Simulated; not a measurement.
# K2Er2S4, r2SCAN +U: a self-consistent calculation at fixed positions

Program: an electronic-structure code (development build), plane waves with its own PAW datasets. The cell matches entry 2020014 of the Crystallography Open Database, at 1.039 times its volume per atom.

## Input

Lengths are in Å, energies in eV and positions fractional. Keys for the starting density, mixing and convergence are left out.

```yaml
crystal:
  lattice:
    - [2.02229804, 1.16757011, 7.38192714]
    - [-4.04459607, 2.33514022, 14.76385428]
    - [0.0, -2.33515035, 7.38192714]
  atoms:
    - { symbol: K, position: [0.0, 0.0, 0.0] }
    - { symbol: K, position: [0.0, 0.5, 0.0] }
    - { symbol: Er, position: [0.5, 0.25, 0.5], spin: 3.0 }
    - { symbol: Er, position: [0.5, 0.75, 0.5], spin: -3.0 }
    - { symbol: S, position: [0.23407, 0.117035, 0.23407] }
    - { symbol: S, position: [0.23407, 0.617035, 0.23407] }
    - { symbol: S, position: [0.76593, 0.382965, 0.76593] }
    - { symbol: S, position: [0.76593, 0.882965, 0.76593] }
kpoints:
  mp_grid: { grid: [5, 3, 5], shift: [0.0, 0.5, 0.0] }
magnetization:
  spin_polarized: true
scf:
  occupations: { method: fermi_dirac, width: 0.025 }
hamiltonian:
  pseudopotentials: { kind: paw }
  xc: r2scan
  hubbard:
    projectors: all-electron-ortho-atomic
    sites: [{ species: Er, l: f, u_eff: 6.98 }]
basis:
  ecutwfc: 500
```

## Result

- Free energy: -30924.3530 eV per cell, -3865.5441 eV per atom (its zero depends on the PAW datasets)
- Energy extrapolated to zero smearing: -30924.3530 eV per cell
- Valence electrons: 86
- k-points at the start of the run: 24
- Spin: collinear
- Total spin moment of the cell: about 0.0 μB

Electrons near each atom are the smooth valence density's integral over a sphere (radii in Å: K 1.40, Er 1.40, S 1.32). The spheres may overlap, only waves up to 11 Å⁻¹ are summed, and the values aren't ionic charges. The spin moments are the program's own, from other spheres that don't overlap.

| Atom | Electrons | Spin moment, μB |
|---|---|---|
| K 1 | 7.85 | 0.00 |
| K 2 | 7.85 | 0.00 |
| Er 3 | 19.69 | 3.02 |
| Er 4 | 19.69 | -3.02 |
| S 5 | 5.41 | -0.01 |
| S 6 | 5.41 | 0.01 |
| S 7 | 5.41 | -0.01 |
| S 8 | 5.41 | 0.01 |

Long-wave Fourier components of the smooth valence density, as its integral over the cell times exp(-iG·r), in electrons:

| h k l | d, Å | Re | Im |
|---|---|---|---|
| 1 2 1 | 7.382 | -30.6 | 0.00 |
| 2 4 2 | 3.691 | 32.0 | 0.00 |
| 0 2 0 | 3.460 | -18.4 | 0.00 |
| 0 0 1 | 3.460 | -18.4 | 0.00 |
| 1 0 0 | 3.460 | -18.4 | 0.00 |
| 1 0 1 | 3.340 | 29.0 | 0.00 |
| 0 2 1 | 3.340 | 29.0 | 0.00 |
| 1 2 0 | 3.340 | 29.0 | 0.00 |
| 1 4 1 | 2.960 | 48.1 | 0.00 |
| 1 2 2 | 2.960 | 48.1 | 0.00 |
| 2 2 1 | 2.960 | 48.1 | 0.00 |
| 2 2 2 | 2.747 | -13.3 | 0.00 |
| 1 4 2 | 2.747 | -13.3 | 0.00 |
| 2 4 1 | 2.747 | -13.3 | 0.00 |

This state isn't known to be the ground state. An open f shell has many self-consistent states, and a run often ends in a higher one.
